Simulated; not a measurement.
# Bi4Pt6S4, PBE: a self-consistent calculation at fixed positions

Program: an electronic-structure code (development build), plane waves with its own PAW datasets. The cell matches entry 7128637 of the Crystallography Open Database, at 1.028 times its volume per atom.

## Input

Lengths are in Å, energies in eV and positions fractional. Keys for the starting density, mixing and convergence are left out.

```yaml
crystal:
  lattice:
    - [-4.244463, 4.244463, 4.244463]
    - [4.244463, -4.244463, 4.244463]
    - [4.244463, 4.244463, -4.244463]
  atoms:
    - { symbol: Bi, position: [0.5, 0.0, 0.4864] }
    - { symbol: Bi, position: [0.0136, 0.0136, 0.0136] }
    - { symbol: Bi, position: [0.0, 0.4864, 0.5] }
    - { symbol: Bi, position: [0.4864, 0.5, 0.0] }
    - { symbol: Pt, position: [0.25, 0.5367, 0.2867] }
    - { symbol: Pt, position: [0.75, 0.9633, 0.2133] }
    - { symbol: Pt, position: [0.2867, 0.25, 0.5367] }
    - { symbol: Pt, position: [0.2133, 0.75, 0.9633] }
    - { symbol: Pt, position: [0.5367, 0.2867, 0.25] }
    - { symbol: Pt, position: [0.9633, 0.2133, 0.75] }
    - { symbol: S, position: [0.9484, 0.5, 0.0] }
    - { symbol: S, position: [0.0, 0.9484, 0.5] }
    - { symbol: S, position: [0.5516, 0.5516, 0.5516] }
    - { symbol: S, position: [0.5, 0.0, 0.9484] }
kpoints:
  mp_grid: { grid: [3, 3, 3], shift: [0.0, 0.0, 0.0] }
magnetization:
  spin_polarized: false
scf:
  occupations: { method: fermi_dirac }
  lower_state_search: "off"
hamiltonian:
  pseudopotentials: { kind: paw }
  xc: pbe
basis:
  ecutwfc: 420
```

## Result

- Free energy: -128337.2486 eV per cell, -9166.9463 eV per atom (its zero depends on the PAW datasets)
- Energy extrapolated to zero smearing: -128337.1902 eV per cell
- Valence electrons: 192
- k-points at the start of the run: 4
- Spin: not polarised

Electrons near each atom are the smooth valence density's integral over a sphere (radii in Å: Bi 1.40, Pt 1.40, S 1.32). The spheres may overlap, only waves up to 11 Å⁻¹ are summed, and the values aren't ionic charges.

| Atom | Electrons |
|---|---|
| Bi 1 | 12.75 |
| Bi 2 | 12.75 |
| Bi 3 | 12.75 |
| Bi 4 | 12.75 |
| Pt 5 | 17.09 |
| Pt 6 | 17.09 |
| Pt 7 | 17.09 |
| Pt 8 | 17.09 |
| Pt 9 | 17.09 |
| Pt 10 | 17.09 |
| S 11 | 5.50 |
| S 12 | 5.50 |
| S 13 | 5.50 |
| S 14 | 5.50 |

Long-wave Fourier components of the smooth valence density, as its integral over the cell times exp(-iG·r), in electrons:

| h k l | d, Å | Re | Im |
|---|---|---|---|
| 0 0 1 | 6.003 | 0.00 | -22.4 |
| 0 1 0 | 6.003 | 0.00 | -22.4 |
| 0 1 -1 | 6.003 | 0.00 | 22.4 |
| 1 0 0 | 6.003 | 0.00 | -22.4 |
| 1 0 -1 | 6.003 | 0.00 | -22.4 |
| 1 -1 0 | 6.003 | 0.00 | 22.4 |
| 1 1 -1 | 4.245 | 2.16 | 0.00 |
| 1 -1 1 | 4.245 | 2.16 | 0.00 |
| 1 -1 -1 | 4.245 | 2.16 | 0.00 |
| 0 1 1 | 3.466 | 10.2 | 26.0 |
| 0 1 -2 | 3.466 | 10.2 | 26.0 |
| 1 0 1 | 3.466 | 10.2 | 26.0 |
| 1 0 -2 | 3.466 | -10.2 | -26.0 |
| 1 -2 0 | 3.466 | 10.2 | 26.0 |

This state isn't known to be the ground state.
